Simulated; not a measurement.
# Ba2MnTeO6, BLYP: a self-consistent calculation at fixed positions

Program: an electronic-structure code (development build), plane waves with its own PAW datasets. The cell is strained, with displaced atoms. It was generated, and needn't be a real material.

## Input

Lengths are in Å, energies in eV and positions fractional. Keys for the starting density, mixing and convergence are left out.

```yaml
crystal:
  lattice:
    - [0.20452, 4.09266, 4.240326]
    - [4.117312, 0.124154, 4.320692]
    - [4.162926, 4.218641, 0.07854]
  atoms:
    - { symbol: Ba, position: [0.25665, 0.239299, 0.249284] }
    - { symbol: Ba, position: [0.766655, 0.744519, 0.753963] }
    - { symbol: Mn, position: [0.995594, 0.000849, 0.012915] }
    - { symbol: Te, position: [0.503204, 0.497246, 0.513366] }
    - { symbol: O, position: [0.743246, 0.267132, 0.262631] }
    - { symbol: O, position: [0.256569, 0.73582, 0.273071] }
    - { symbol: O, position: [0.260724, 0.724091, 0.744357] }
    - { symbol: O, position: [0.748958, 0.274047, 0.719456] }
    - { symbol: O, position: [0.267312, 0.266471, 0.737387] }
    - { symbol: O, position: [0.727097, 0.734841, 0.268678] }
kpoints:
  mp_grid: { grid: [4, 4, 4], shift: [0.5, 0.5, 0.5] }
magnetization:
  spin_polarized: false
scf:
  occupations: { method: fermi_dirac }
  lower_state_search: "off"
hamiltonian:
  pseudopotentials: { kind: paw }
  xc: blyp
basis:
  ecutwfc: 420
```

## Result

- Free energy: -26257.8272 eV per cell, -2625.7827 eV per atom (its zero depends on the PAW datasets)
- Energy extrapolated to zero smearing: -26257.6552 eV per cell
- Valence electrons: 87
- k-points at the start of the run: 32
- Spin: not polarised

Electrons near each atom are the smooth valence density's integral over a sphere (radii in Å: Ba 1.40, Mn 1.40, Te 1.40, O 0.95). The spheres may overlap, only waves up to 11 Å⁻¹ are summed, and the values aren't ionic charges.

| Atom | Electrons |
|---|---|
| Ba 1 | 7.40 |
| Ba 2 | 7.40 |
| Mn 3 | 14.20 |
| Te 4 | 15.41 |
| O 5 | 5.74 |
| O 6 | 5.71 |
| O 7 | 5.80 |
| O 8 | 5.79 |
| O 9 | 5.71 |
| O 10 | 5.73 |

Long-wave Fourier components of the smooth valence density, as the integral over the cell of the density times exp(-iG·r), in electrons:

| h k l | d, Å | Re | Im |
|---|---|---|---|
| 1 1 1 | 4.918 | -4.14 | 0.35 |
| 0 0 1 | 4.797 | -2.96 | -0.04 |
| 0 1 0 | 4.717 | -3.24 | -0.25 |
| 1 0 0 | 4.597 | -1.37 | 0.53 |
| 1 1 0 | 4.239 | 23.2 | 0.00 |
| 1 0 1 | 4.088 | 23.1 | -1.35 |
| 0 1 1 | 4.030 | 23.1 | -2.58 |
| 1 2 1 | 2.978 | 17.6 | -1.78 |
| 1 1 2 | 2.962 | 17.2 | -3.23 |
| 0 1 -1 | 2.946 | 17.3 | 2.89 |
| 2 1 1 | 2.939 | 17.0 | -1.87 |
| 1 0 -1 | 2.866 | 16.4 | 0.52 |
| 1 -1 0 | 2.785 | 15.9 | -0.31 |
| 2 2 1 | 2.577 | 3.21 | 0.36 |

This state isn't known to be the ground state. Spin polarisation was switched off, and a magnetic state may lie much lower.
